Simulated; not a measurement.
# RbHgN3O6, a composed functional: a self-consistent calculation at fixed positions

Program: an electronic-structure code (development build), plane waves with its own PAW datasets. The cell is strained, with displaced atoms. It was generated, and needn't be a real material.

## Input

Lengths are in Å, energies in eV and positions fractional. Keys for the starting density, mixing and convergence are left out.

```yaml
crystal:
  lattice:
    - [5.554432, 0.03284, -0.000719]
    - [0.03284, 5.470981, -0.018196]
    - [-0.000719, -0.018196, 5.451545]
  atoms:
    - { symbol: Rb, position: [0.003047, 0.996262, 0.001023] }
    - { symbol: Hg, position: [0.493085, 0.507793, 0.506391] }
    - { symbol: "N", position: [0.99858, 0.494804, 0.495037] }
    - { symbol: "N", position: [0.498379, 0.002862, 0.498653] }
    - { symbol: "N", position: [0.494718, 0.499564, 0.99574] }
    - { symbol: O, position: [0.006274, 0.241534, 0.49834] }
    - { symbol: O, position: [0.006407, 0.759883, 0.500143] }
    - { symbol: O, position: [0.498862, 0.004091, 0.240494] }
    - { symbol: O, position: [0.497825, 0.996444, 0.760043] }
    - { symbol: O, position: [0.234309, 0.49382, 0.996898] }
    - { symbol: O, position: [0.759477, 0.500912, 0.996678] }
kpoints:
  mp_grid: { grid: [3, 4, 4], shift: [0.5, 0.5, 0.5] }
magnetization:
  spin_polarized: false
scf:
  occupations: { method: fermi_dirac }
  lower_state_search: "off"
hamiltonian:
  pseudopotentials: { kind: paw }
  xc: { exchange: pbe, correlation: lda }
basis:
  ecutwfc: 420
```

## Result

- Free energy: -21817.3696 eV per cell, -1983.3972 eV per atom (its zero depends on the PAW datasets)
- Energy extrapolated to zero smearing: -21817.0951 eV per cell
- Valence electrons: 80
- k-points at the start of the run: 24
- Spin: not polarised

Electrons near each atom are the smooth valence density's integral over a sphere (radii in Å: Rb 1.40, Hg 1.40, N 1.02, O 0.95). The spheres may overlap, only waves up to 11 Å⁻¹ are summed, and the values aren't ionic charges.

| Atom | Electrons |
|---|---|
| Rb 1 | 7.46 |
| Hg 2 | 18.47 |
| N 3 | 4.99 |
| N 4 | 5.00 |
| N 5 | 4.85 |
| O 6 | 5.58 |
| O 7 | 5.50 |
| O 8 | 5.55 |
| O 9 | 5.53 |
| O 10 | 5.51 |
| O 11 | 5.48 |

Long-wave Fourier components of the smooth valence density, as its integral over the cell times exp(-iG·r), in electrons:

| h k l | d, Å | Re | Im |
|---|---|---|---|
| 1 0 0 | 5.554 | -13.7 | -1.53 |
| 0 1 0 | 5.471 | -13.9 | 0.59 |
| 0 0 1 | 5.452 | -13.8 | 0.75 |
| 1 1 0 | 3.921 | 6.46 | -0.22 |
| 1 0 -1 | 3.891 | 6.92 | 1.68 |
| 1 0 1 | 3.890 | 7.03 | -0.05 |
| 1 -1 0 | 3.874 | 6.76 | 1.04 |
| 0 1 -1 | 3.874 | 7.09 | 0.24 |
| 0 1 1 | 3.849 | 6.40 | -1.40 |
| 1 1 -1 | 3.191 | -1.09 | -0.42 |
| 1 1 1 | 3.176 | -0.71 | 1.01 |
| 1 -1 1 | 3.165 | -0.63 | -0.49 |
| 1 -1 -1 | 3.151 | -0.28 | -1.91 |
| 2 0 0 | 2.777 | 32.1 | 0.41 |

This state isn't known to be the ground state.
